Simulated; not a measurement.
# Li4Ga4Ge4, BLYP +U: a self-consistent calculation at fixed positions

Program: an electronic-structure code (development build), plane waves with its own PAW datasets. The cell is a known structure type with other elements put in, at an estimated volume. It was generated, and needn't be a real material.

## Input

Lengths are in Å, energies in eV and positions fractional. Keys for the starting density, mixing and convergence are left out.

```yaml
crystal:
  lattice:
    - [3.854274, 0.0, 0.0]
    - [-1.927137, 3.337901, 0.0]
    - [0.0, 0.0, 15.79568]
  atoms:
    - { symbol: Li, position: [0.0, 0.0, 0.25] }
    - { symbol: Li, position: [0.0, 0.0, 0.75] }
    - { symbol: Ga, position: [0.3333, 0.6667, 0.1467] }
    - { symbol: Ga, position: [0.6666, 0.3333, 0.6467] }
    - { symbol: Ga, position: [0.3333, 0.6667, 0.3533] }
    - { symbol: Ga, position: [0.6667, 0.3334, 0.8533] }
    - { symbol: Ge, position: [0.3333, 0.6667, 0.6145] }
    - { symbol: Ge, position: [0.6666, 0.3333, 0.1145] }
    - { symbol: Ge, position: [0.3333, 0.6667, 0.8855] }
    - { symbol: Ge, position: [0.6667, 0.3334, 0.3855] }
    - { symbol: Li, position: [0.0, 0.0, 0.0] }
    - { symbol: Li, position: [0.0, 0.0, 0.5] }
kpoints:
  mp_grid: { grid: [5, 5, 2], shift: [0.0, 0.0, 0.5] }
magnetization:
  spin_polarized: false
scf:
  occupations: { method: methfessel_paxton, width: 0.1036 }
  lower_state_search: "off"
hamiltonian:
  pseudopotentials: { kind: paw }
  xc: blyp
  hubbard:
    projectors: all-electron-ortho-atomic
    sites: [{ species: Ga, l: d, u_eff: 4.26 }]
basis:
  ecutwfc: 420
```

## Result

- Free energy: -33211.3782 eV per cell, -2767.6149 eV per atom (its zero depends on the PAW datasets)
- Energy extrapolated to zero smearing: -33211.3777 eV per cell
- Valence electrons: 120
- k-points at the start of the run: 15
- Spin: not polarised

Electrons near each atom are the smooth valence density's integral over a sphere (radii in Å: Li 1.40, Ga 1.40, Ge 1.40). The spheres may overlap, only waves up to 11 Å⁻¹ are summed, and the values aren't ionic charges.

| Atom | Electrons |
|---|---|
| Li 1 | 2.69 |
| Li 2 | 2.69 |
| Ga 3 | 12.48 |
| Ga 4 | 12.48 |
| Ga 5 | 12.48 |
| Ga 6 | 12.48 |
| Ge 7 | 13.36 |
| Ge 8 | 13.36 |
| Ge 9 | 13.36 |
| Ge 10 | 13.36 |
| Li 11 | 2.53 |
| Li 12 | 2.53 |

Eigenvalues of the Hubbard occupation matrices (for one spin):

- Ga 3 3d: 1.00 1.00 1.00 1.00 1.00
- Ga 4 3d: 1.00 1.00 1.00 1.00 1.00
- Ga 5 3d: 1.00 1.00 1.00 1.00 1.00
- Ga 6 3d: 1.00 1.00 1.00 1.00 1.00

Long-wave Fourier components of the smooth valence density, as the integral over the cell of the density times exp(-iG·r), in electrons:

| h k l | d, Å | Re | Im |
|---|---|---|---|
| 0 0 2 | 7.898 | -6.22 | 0.00 |
| 0 0 4 | 3.949 | -69.9 | 0.00 |
| 0 1 0 | 3.338 | -32.3 | 0.01 |
| 1 0 0 | 3.338 | -32.3 | -0.01 |
| 1 -1 0 | 3.338 | -32.3 | -0.01 |
| 0 1 1 | 3.266 | 2.98 | 0.00 |
| 0 1 -1 | 3.266 | -2.98 | 0.00 |
| 1 0 1 | 3.266 | -2.98 | 0.00 |
| 1 0 -1 | 3.266 | 2.98 | 0.00 |
| 1 -1 1 | 3.266 | 2.98 | 0.00 |
| 1 -1 -1 | 3.266 | -2.98 | 0.00 |
| 0 1 2 | 3.075 | 2.33 | -0.01 |
| 0 1 -2 | 3.075 | 2.34 | 0.01 |
| 1 0 2 | 3.075 | 2.33 | 0.01 |

This state isn't known to be the ground state.
